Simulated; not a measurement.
# HoGa3, r2SCAN0: a self-consistent calculation at fixed positions

Program: an electronic-structure code (development build), plane waves with its own PAW datasets. The cell matches entry 1522286 of the Crystallography Open Database, at 1.034 times its volume per atom.

## Input

Lengths are in Å, energies in eV and positions fractional. Keys for the starting density, mixing and convergence are left out.

```yaml
crystal:
  lattice:
    - [4.27401105, 0.0, 0.0]
    - [0.0, 4.27401105, 0.0]
    - [0.0, 0.0, 4.27401105]
  atoms:
    - { symbol: Ho, position: [0.0, 0.0, 0.0], spin: 4.0 }
    - { symbol: Ga, position: [0.0, 0.5, 0.5], spin: 0.0 }
    - { symbol: Ga, position: [0.5, 0.0, 0.5], spin: 0.0 }
    - { symbol: Ga, position: [0.5, 0.5, 0.0], spin: 0.0 }
kpoints:
  mp_grid: { grid: [3, 3, 3], shift: [0, 0, 0] }
magnetization:
  spin_polarized: true
scf:
  occupations: { method: fermi_dirac }
hamiltonian:
  pseudopotentials: { kind: paw }
  xc: r2scan0
basis:
  ecutwfc: 500
```

## Result

The hybrid ran on the mesh above. Its free energy and density were then corrected to a 4×4×4 mesh, by adding the change that an r2SCAN run showed between the two meshes.

- Free energy: -22697.9415 eV per cell, -5674.4854 eV per atom (its zero depends on the PAW datasets)
- Valence electrons: 60
- Spin: collinear
- Total spin moment of the cell: about 4.5 μB

Electrons near each atom are the smooth valence density's integral over a sphere (radii in Å: Ho 1.40, Ga 1.40). The spheres may overlap, only waves up to 11 Å⁻¹ are summed, and the values aren't ionic charges. The spin moments are the program's own, from other spheres that don't overlap.

| Atom | Electrons | Spin moment, μB |
|---|---|---|
| Ho 1 | 18.73 | 4.23 |
| Ga 2 | 11.87 | 0.08 |
| Ga 3 | 11.87 | 0.08 |
| Ga 4 | 11.87 | 0.08 |

Long-wave Fourier components of the smooth valence density, as its integral over the cell times exp(-iG·r), in electrons:

| h k l | d, Å | Re | Im |
|---|---|---|---|
| 0 0 1 | 4.274 | 5.70 | 0.00 |
| 0 1 0 | 4.274 | 5.70 | 0.00 |
| 1 0 0 | 4.274 | 5.70 | 0.00 |
| 0 1 1 | 3.022 | 4.24 | 0.00 |
| 0 1 -1 | 3.022 | 4.24 | 0.00 |
| 1 0 1 | 3.022 | 4.24 | 0.00 |
| 1 0 -1 | 3.022 | 4.24 | 0.00 |
| 1 1 0 | 3.022 | 4.24 | 0.00 |
| 1 -1 0 | 3.022 | 4.24 | 0.00 |
| 1 1 1 | 2.468 | 35.6 | 0.00 |
| 1 1 -1 | 2.468 | 35.6 | 0.00 |
| 1 -1 1 | 2.468 | 35.6 | 0.00 |
| 1 -1 -1 | 2.468 | 35.6 | 0.00 |
| 0 0 2 | 2.137 | 31.8 | 0.00 |

This state isn't known to be the ground state. A hybrid can settle in a wrong state on a partly filled d or f shell, so these values are doubtful.
